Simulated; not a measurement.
# HgYb, PBE: a self-consistent calculation at fixed positions

Program: an electronic-structure code (development build), plane waves with its own PAW datasets. The cell is a known structure type with other elements put in, then strained and with its atoms displaced. It was generated, and needn't be a real material.

## Input

Lengths are in Å, energies in eV and positions fractional. Keys for the starting density, mixing and convergence are left out.

```yaml
crystal:
  lattice:
    - [3.658597, 0.044319, -0.04846]
    - [0.044319, 3.62356, -0.014075]
    - [-0.04846, -0.014075, 3.602335]
  atoms:
    - { symbol: Hg, position: [0.002843, 0.012579, 0.002708] }
    - { symbol: Yb, position: [0.496231, 0.48617, 0.487121] }
kpoints:
  mp_grid: { grid: [5, 5, 5], shift: [0.5, 0.0, 0.5] }
magnetization:
  spin_polarized: false
scf:
  occupations: { method: fermi_dirac }
  lower_state_search: "off"
hamiltonian:
  pseudopotentials: { kind: paw }
  xc: pbe
basis:
  ecutwfc: 420
```

## Result

- Free energy: -27609.4998 eV per cell, -13804.7499 eV per atom (its zero depends on the PAW datasets)
- Energy extrapolated to zero smearing: -27609.4498 eV per cell
- Valence electrons: 44
- k-points at the start of the run: 63
- Spin: not polarised

Electrons near each atom are the smooth valence density's integral over a sphere (radii in Å: Hg 1.40, Yb 1.40). The spheres may overlap, only waves up to 11 Å⁻¹ are summed, and the values aren't ionic charges.

| Atom | Electrons |
|---|---|
| Hg 1 | 18.72 |
| Yb 2 | 22.08 |

Long-wave Fourier components of the smooth valence density, as the integral over the cell of the density times exp(-iG·r), in electrons:

| h k l | d, Å | Re | Im |
|---|---|---|---|
| 1 0 0 | 3.657 | -3.78 | -0.69 |
| 0 1 0 | 3.623 | -3.76 | -2.72 |
| 0 0 1 | 3.601 | -3.73 | -1.71 |
| 1 1 0 | 2.605 | 25.7 | 0.60 |
| 1 0 -1 | 2.601 | 25.8 | -0.86 |
| 0 1 -1 | 2.563 | 25.5 | -0.58 |
| 0 1 1 | 2.545 | 25.1 | 1.44 |
| 1 -1 0 | 2.543 | 25.3 | -0.28 |
| 1 0 1 | 2.533 | 25.2 | 1.16 |
| 1 1 -1 | 2.135 | -4.36 | -1.06 |
| 1 -1 -1 | 2.091 | -4.23 | 2.44 |
| 1 1 1 | 2.087 | -4.15 | -3.32 |
| 1 -1 1 | 2.064 | -4.33 | 0.14 |
| 2 0 0 | 1.828 | 17.3 | 0.27 |

This state isn't known to be the ground state.
